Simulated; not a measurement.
# Cu2Ir4S8, r2SCAN: a self-consistent calculation at fixed positions

Program: an electronic-structure code (development build), plane waves with its own PAW datasets. The cell is strained, with displaced atoms. It was generated, and needn't be a real material.

## Input

Lengths are in Å, energies in eV and positions fractional. Keys for the starting density, mixing and convergence are left out.

```yaml
crystal:
  lattice:
    - [0.007607, 6.77973, 0.149509]
    - [7.103974, 0.007607, -0.121556]
    - [3.644557, 3.284489, -5.092017]
  atoms:
    - { symbol: Cu, position: [0.002232, 0.008216, 0.01126] }
    - { symbol: Cu, position: [0.740242, 0.24401, 0.518962] }
    - { symbol: Ir, position: [0.848886, 0.616753, 0.747583] }
    - { symbol: Ir, position: [0.369765, 0.606446, 0.247412] }
    - { symbol: Ir, position: [0.379078, 0.614486, 0.739262] }
    - { symbol: Ir, position: [0.339423, 0.10375, 0.297319] }
    - { symbol: S, position: [0.636907, 0.393533, 0.213741] }
    - { symbol: S, position: [0.178972, 0.392612, 0.722103] }
    - { symbol: S, position: [0.147617, 0.359185, 0.260774] }
    - { symbol: S, position: [0.12754, 0.872155, 0.718913] }
    - { symbol: S, position: [0.111045, 0.873413, 0.289867] }
    - { symbol: S, position: [0.61021, 0.356502, 0.78144] }
    - { symbol: S, position: [0.601883, 0.857768, 0.286549] }
    - { symbol: S, position: [0.620755, 0.867434, 0.761082] }
kpoints:
  mp_grid: { grid: [3, 3, 4], shift: [0.0, 0.5, 0.0] }
magnetization:
  spin_polarized: false
scf:
  occupations: { method: fermi_dirac, width: 0.0278 }
  lower_state_search: "off"
hamiltonian:
  pseudopotentials: { kind: paw }
  xc: r2scan
basis:
  ecutwfc: 500
```

## Result

- Free energy: -68308.1378 eV per cell, -4879.1527 eV per atom (its zero depends on the PAW datasets)
- Energy extrapolated to zero smearing: -68308.1278 eV per cell
- Valence electrons: 154
- k-points at the start of the run: 19
- Spin: not polarised

Electrons near each atom are the smooth valence density's integral over a sphere (radii in Å: Cu 1.40, Ir 1.40, S 1.32). The spheres may overlap, only waves up to 11 Å⁻¹ are summed, and the values aren't ionic charges.

| Atom | Electrons |
|---|---|
| Cu 1 | 18.77 |
| Cu 2 | 18.90 |
| Ir 3 | 16.14 |
| Ir 4 | 16.06 |
| Ir 5 | 16.22 |
| Ir 6 | 16.41 |
| S 7 | 5.52 |
| S 8 | 5.61 |
| S 9 | 5.70 |
| S 10 | 5.62 |
| S 11 | 5.63 |
| S 12 | 5.56 |
| S 13 | 5.48 |
| S 14 | 5.51 |

Long-wave Fourier components of the smooth valence density, as its integral over the cell times exp(-iG·r), in electrons:

| h k l | d, Å | Re | Im |
|---|---|---|---|
| 0 1 1 | 5.925 | -5.07 | -6.55 |
| 1 0 0 | 5.760 | -5.48 | -5.63 |
| 0 1 0 | 5.736 | -4.00 | 1.80 |
| 1 0 1 | 5.534 | -6.86 | 2.08 |
| 0 0 1 | 5.100 | -6.81 | 1.48 |
| 1 1 1 | 4.910 | 0.75 | -1.46 |
| 1 -1 0 | 4.894 | 7.37 | 0.05 |
| 1 -1 -1 | 3.633 | 29.9 | 5.75 |
| 1 1 0 | 3.551 | 32.1 | -2.89 |
| 0 2 1 | 3.550 | 30.9 | -3.39 |
| 1 1 2 | 3.524 | 30.7 | -11.4 |
| 1 -1 1 | 3.438 | 30.7 | -0.35 |
| 2 0 1 | 3.388 | 30.8 | -3.03 |
| 0 1 2 | 3.109 | 31.8 | -24.2 |

This state isn't known to be the ground state.
